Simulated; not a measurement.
# Sb4K4Cu4, a composed functional: a self-consistent calculation at fixed positions

Program: an electronic-structure code (development build), plane waves with its own PAW datasets. The cell is a known structure type with other elements put in, then strained and with its atoms displaced. It was generated, and needn't be a real material.

## Input

Lengths are in Å, energies in eV and positions fractional. Keys for the starting density, mixing and convergence are left out.

```yaml
crystal:
  lattice:
    - [8.06151, 0.012896, -0.071738]
    - [0.00777, 5.115062, -0.046749]
    - [-0.078002, -0.084365, 9.127154]
  atoms:
    - { symbol: Sb, position: [0.294538, 0.20979, 0.88204] }
    - { symbol: Sb, position: [0.219496, 0.759026, 0.403405] }
    - { symbol: Sb, position: [0.816153, 0.25286, 0.586906] }
    - { symbol: Sb, position: [0.736421, 0.780436, 0.11864] }
    - { symbol: K, position: [0.022073, 0.265283, 0.156336] }
    - { symbol: K, position: [0.481341, 0.751245, 0.655072] }
    - { symbol: K, position: [0.487104, 0.282184, 0.331041] }
    - { symbol: K, position: [0.014042, 0.762756, 0.800166] }
    - { symbol: Cu, position: [0.154761, 0.300315, 0.601007] }
    - { symbol: Cu, position: [0.324332, 0.798448, 0.10797] }
    - { symbol: Cu, position: [0.650124, 0.260756, 0.932263] }
    - { symbol: Cu, position: [0.852476, 0.735839, 0.416166] }
kpoints:
  mp_grid: { grid: [3, 4, 2], shift: [0.0, 0.0, 0.0] }
magnetization:
  spin_polarized: false
scf:
  occupations: { method: fermi_dirac }
  lower_state_search: "off"
hamiltonian:
  pseudopotentials: { kind: paw }
  xc: { exchange: { rpw86: 0.88, rpbe: 0.12 }, correlation: vwn5 }
basis:
  ecutwfc: 420
```

## Result

- Free energy: -59387.5760 eV per cell, -4948.9647 eV per atom (its zero depends on the PAW datasets)
- Energy extrapolated to zero smearing: -59387.4137 eV per cell
- Valence electrons: 172
- k-points at the start of the run: 14
- Spin: not polarised

Electrons near each atom are the smooth valence density's integral over a sphere (radii in Å: Sb 1.40, K 1.40, Cu 1.40). The spheres may overlap, only waves up to 11 Å⁻¹ are summed, and the values aren't ionic charges.

| Atom | Electrons |
|---|---|
| Sb 1 | 13.07 |
| Sb 2 | 13.09 |
| Sb 3 | 13.04 |
| Sb 4 | 13.02 |
| K 5 | 7.87 |
| K 6 | 7.88 |
| K 7 | 7.86 |
| K 8 | 7.87 |
| Cu 9 | 18.23 |
| Cu 10 | 18.12 |
| Cu 11 | 18.07 |
| Cu 12 | 18.15 |

Long-wave Fourier components of the smooth valence density, as its integral over the cell times exp(-iG·r), in electrons:

| h k l | d, Å | Re | Im |
|---|---|---|---|
| 0 0 1 | 9.125 | -3.98 | -2.45 |
| 1 0 0 | 8.061 | 5.49 | -5.88 |
| 1 0 -1 | 6.094 | -32.3 | -1.30 |
| 1 0 1 | 5.990 | -24.9 | 3.09 |
| 0 1 0 | 5.114 | 1.52 | 0.32 |
| 0 0 2 | 4.562 | 25.4 | -7.38 |
| 0 1 -1 | 4.497 | -27.6 | -2.36 |
| 0 1 1 | 4.427 | 51.7 | -9.77 |
| 1 1 0 | 4.324 | -4.06 | -0.31 |
| 1 -1 0 | 4.313 | -6.19 | -6.75 |
| 2 0 0 | 4.030 | -38.5 | 5.68 |
| 1 0 -2 | 4.000 | 8.94 | 16.0 |
| 1 1 -1 | 3.946 | 11.8 | 0.99 |
| 1 0 2 | 3.941 | -8.50 | 4.16 |

This state isn't known to be the ground state.
